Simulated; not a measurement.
# O2LiCr, r2SCAN0: a self-consistent calculation at fixed positions

Program: an electronic-structure code (development build), plane waves with its own PAW datasets. The cell is strained, with displaced atoms. It was generated, and needn't be a real material.

## Input

Lengths are in Å, energies in eV and positions fractional. Keys for the starting density, mixing and convergence are left out.

```yaml
crystal:
  lattice:
    - [2.817542, 0.006564, 0.015605]
    - [-1.403086, 2.466018, 0.004135]
    - [0.022086, -1.62334, 4.728181]
  atoms:
    - { symbol: O, position: [0.282603, 0.47701, 0.755072] }
    - { symbol: O, position: [0.753931, 0.498019, 0.254251] }
    - { symbol: Li, position: [0.982649, 0.998035, 0.044033] }
    - { symbol: Cr, position: [0.495722, 0.040543, 0.530634], spin: 3.0 }
kpoints:
  mp_grid: { grid: [5, 5, 2], shift: [0, 0, 0] }
magnetization:
  spin_polarized: true
scf:
  occupations: { method: fermi_dirac, width: 0.0284 }
hamiltonian:
  pseudopotentials: { kind: paw }
  xc: r2scan0
basis:
  ecutwfc: 500
```

## Result

The hybrid ran on the mesh above. Its free energy and density were then corrected to a 7×8×4 mesh, by adding the change that an r2SCAN run showed between the two meshes.

- Free energy: -4726.5541 eV per cell, -1181.6385 eV per atom (its zero depends on the PAW datasets)
- Valence electrons: 29
- k-points at the start of the run: 26
- Spin: collinear
- Total spin moment of the cell: about 3.0 μB

Electrons near each atom are the smooth valence density's integral over a sphere (radii in Å: O 0.95, Li 1.40, Cr 1.40). The spheres may overlap, only waves up to 11 Å⁻¹ are summed, and the values aren't ionic charges. The spin moments are the program's own, from other spheres that don't overlap.

| Atom | Electrons | Spin moment, μB |
|---|---|---|
| O 1 | 5.89 | 0.06 |
| O 2 | 5.81 | 0.04 |
| Li 3 | 4.12 | 0.00 |
| Cr 4 | 14.22 | 2.24 |

Long-wave Fourier components of the smooth valence density, as the integral over the cell of the density times exp(-iG·r), in electrons:

| h k l | d, Å | Re | Im |
|---|---|---|---|
| 0 0 1 | 4.736 | -8.96 | 1.50 |
| 0 1 -1 | 2.429 | -6.86 | 0.93 |
| 1 0 0 | 2.422 | -6.96 | 0.05 |
| 1 -1 0 | 2.405 | -4.72 | -2.23 |
| 0 0 2 | 2.368 | 1.16 | -3.40 |
| 0 1 0 | 2.339 | 1.72 | -2.53 |
| 1 -1 1 | 2.313 | 2.16 | 2.01 |
| 1 0 -1 | 2.308 | 1.70 | 2.93 |
| 1 0 1 | 2.031 | 14.3 | -2.27 |
| 0 1 -2 | 2.018 | 14.0 | 2.53 |
| 1 -1 -1 | 2.008 | 13.3 | 2.56 |
| 0 1 1 | 1.873 | -3.79 | 2.30 |
| 1 -1 2 | 1.857 | -5.65 | 0.18 |
| 1 0 -2 | 1.843 | -3.94 | -1.55 |

This state isn't known to be the ground state. The atoms' spin moments are those before the correction to the finer mesh. A hybrid can settle in a wrong state on a partly filled d or f shell, so these values are doubtful.
